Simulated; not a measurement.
# BTmRh3, PBE: a self-consistent calculation at fixed positions

Program: an electronic-structure code (development build), plane waves with its own PAW datasets. The cell is strained, with displaced atoms. It was generated, and needn't be a real material.

## Input

Lengths are in Å, energies in eV and positions fractional. Keys for the starting density, mixing and convergence are left out.

```yaml
crystal:
  lattice:
    - [4.226698, 0.059885, 0.016157]
    - [0.059885, 4.309292, -0.057089]
    - [0.016157, -0.057089, 4.128366]
  atoms:
    - { symbol: B, position: [0.493944, 0.524167, 0.516287] }
    - { symbol: Tm, position: [0.019068, 0.948068, 0.011663] }
    - { symbol: Rh, position: [0.995163, 0.56799, 0.504769] }
    - { symbol: Rh, position: [0.483022, 0.036137, 0.501996] }
    - { symbol: Rh, position: [0.500677, 0.478241, 0.931755] }
kpoints:
  mp_grid: { grid: [4, 4, 4], shift: [0.0, 0.5, 0.0] }
magnetization:
  spin_polarized: true
scf:
  occupations: { method: fermi_dirac }
hamiltonian:
  pseudopotentials: { kind: paw }
  xc: pbe
basis:
  ecutwfc: 420
```

## Result

- Free energy: -32277.6526 eV per cell, -6455.5305 eV per atom (its zero depends on the PAW datasets)
- Energy extrapolated to zero smearing: -32277.4929 eV per cell
- Valence electrons: 77
- k-points at the start of the run: 32
- Spin: collinear
- Total spin moment of the cell: about 1.9 μB

Electrons near each atom are the smooth valence density's integral over a sphere (radii in Å: B 1.15, Tm 1.40, Rh 1.40). The spheres may overlap, only waves up to 11 Å⁻¹ are summed, and the values aren't ionic charges. The spin moments are the program's own, from other spheres that don't overlap.

| Atom | Electrons | Spin moment, μB |
|---|---|---|
| B 1 | 3.83 | 0.00 |
| Tm 2 | 21.02 | 1.62 |
| Rh 3 | 16.51 | 0.09 |
| Rh 4 | 16.43 | 0.08 |
| Rh 5 | 16.71 | 0.05 |

Long-wave Fourier components of the smooth valence density, as its integral over the cell times exp(-iG·r), in electrons:

| h k l | d, Å | Re | Im |
|---|---|---|---|
| 0 1 0 | 4.307 | 3.18 | 7.01 |
| 1 0 0 | 4.225 | 3.11 | -3.26 |
| 0 0 1 | 4.127 | 1.92 | 4.96 |
| 1 1 0 | 3.060 | 6.86 | 10.1 |
| 0 1 -1 | 3.021 | 4.99 | 7.39 |
| 1 -1 0 | 2.974 | 6.33 | -16.2 |
| 1 0 1 | 2.965 | 6.90 | -6.54 |
| 1 0 -1 | 2.940 | 7.16 | 4.57 |
| 0 1 1 | 2.940 | 6.60 | -4.30 |
| 1 1 -1 | 2.474 | 37.8 | -2.99 |
| 1 1 1 | 2.442 | 36.6 | 1.95 |
| 1 -1 1 | 2.442 | 35.5 | 2.09 |
| 1 -1 -1 | 2.385 | 34.2 | -2.91 |
| 0 2 0 | 2.153 | 29.2 | 0.42 |

This state isn't known to be the ground state. An open f shell has many self-consistent states, and a run often ends in a higher one.
